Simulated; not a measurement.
# Ti2Ge2Tb2, PBE: a self-consistent calculation at fixed positions

Program: an electronic-structure code (development build), plane waves with its own PAW datasets. The cell is a known structure type with other elements put in, at an estimated volume. It was generated, and needn't be a real material.

## Input

Lengths are in Å, energies in eV and positions fractional. Keys for the starting density, mixing and convergence are left out.

```yaml
crystal:
  lattice:
    - [4.075443, 0.0, 0.0]
    - [0.0, 4.075443, 0.0]
    - [0.0, 0.0, 7.770115]
  atoms:
    - { symbol: Ti, position: [0.75, 0.25, 0.0] }
    - { symbol: Ti, position: [0.25, 0.75, 0.0] }
    - { symbol: Ge, position: [0.25, 0.25, 0.225] }
    - { symbol: Ge, position: [0.75, 0.75, 0.775] }
    - { symbol: Tb, position: [0.25, 0.25, 0.652] }
    - { symbol: Tb, position: [0.75, 0.75, 0.348] }
kpoints:
  mp_grid: { grid: [5, 5, 3], shift: [0.5, 0.5, 0.0] }
magnetization:
  spin_polarized: false
scf:
  occupations: { method: methfessel_paxton, width: 0.0111 }
  lower_state_search: "off"
hamiltonian:
  pseudopotentials: { kind: paw }
  xc: pbe
basis:
  ecutwfc: 420
```

## Result

- Free energy: -33469.4583 eV per cell, -5578.2431 eV per atom (its zero depends on the PAW datasets)
- Energy extrapolated to zero smearing: -33469.4583 eV per cell
- Valence electrons: 90
- k-points at the start of the run: 12
- Spin: not polarised

Electrons near each atom are the smooth valence density's integral over a sphere (radii in Å: Ti 1.40, Ge 1.40, Tb 1.40). The spheres may overlap, only waves up to 11 Å⁻¹ are summed, and the values aren't ionic charges.

| Atom | Electrons |
|---|---|
| Ti 1 | 10.91 |
| Ti 2 | 10.91 |
| Ge 3 | 13.15 |
| Ge 4 | 13.15 |
| Tb 5 | 16.87 |
| Tb 6 | 16.87 |

Long-wave Fourier components of the smooth valence density, as its integral over the cell times exp(-iG·r), in electrons:

| h k l | d, Å | Re | Im |
|---|---|---|---|
| 0 0 1 | 7.770 | 6.14 | 0.00 |
| 0 0 2 | 3.885 | -13.0 | 0.00 |
| 0 1 1 | 3.609 | 0.41 | 0.00 |
| 0 1 -1 | 3.609 | -0.41 | 0.00 |
| 1 0 1 | 3.609 | 0.41 | 0.00 |
| 1 0 -1 | 3.609 | -0.41 | 0.00 |
| 1 1 0 | 2.882 | -27.5 | 0.00 |
| 1 -1 0 | 2.882 | 27.5 | 0.00 |
| 0 1 2 | 2.812 | -26.5 | 0.00 |
| 0 1 -2 | 2.812 | 26.5 | 0.00 |
| 1 0 2 | 2.812 | -26.5 | 0.00 |
| 1 0 -2 | 2.812 | 26.5 | 0.00 |
| 1 1 1 | 2.702 | 22.8 | 0.00 |
| 1 1 -1 | 2.702 | 22.8 | 0.00 |

A later search on this cell and these settings reached a state 18 meV per atom lower, so the state above isn't the ground state.
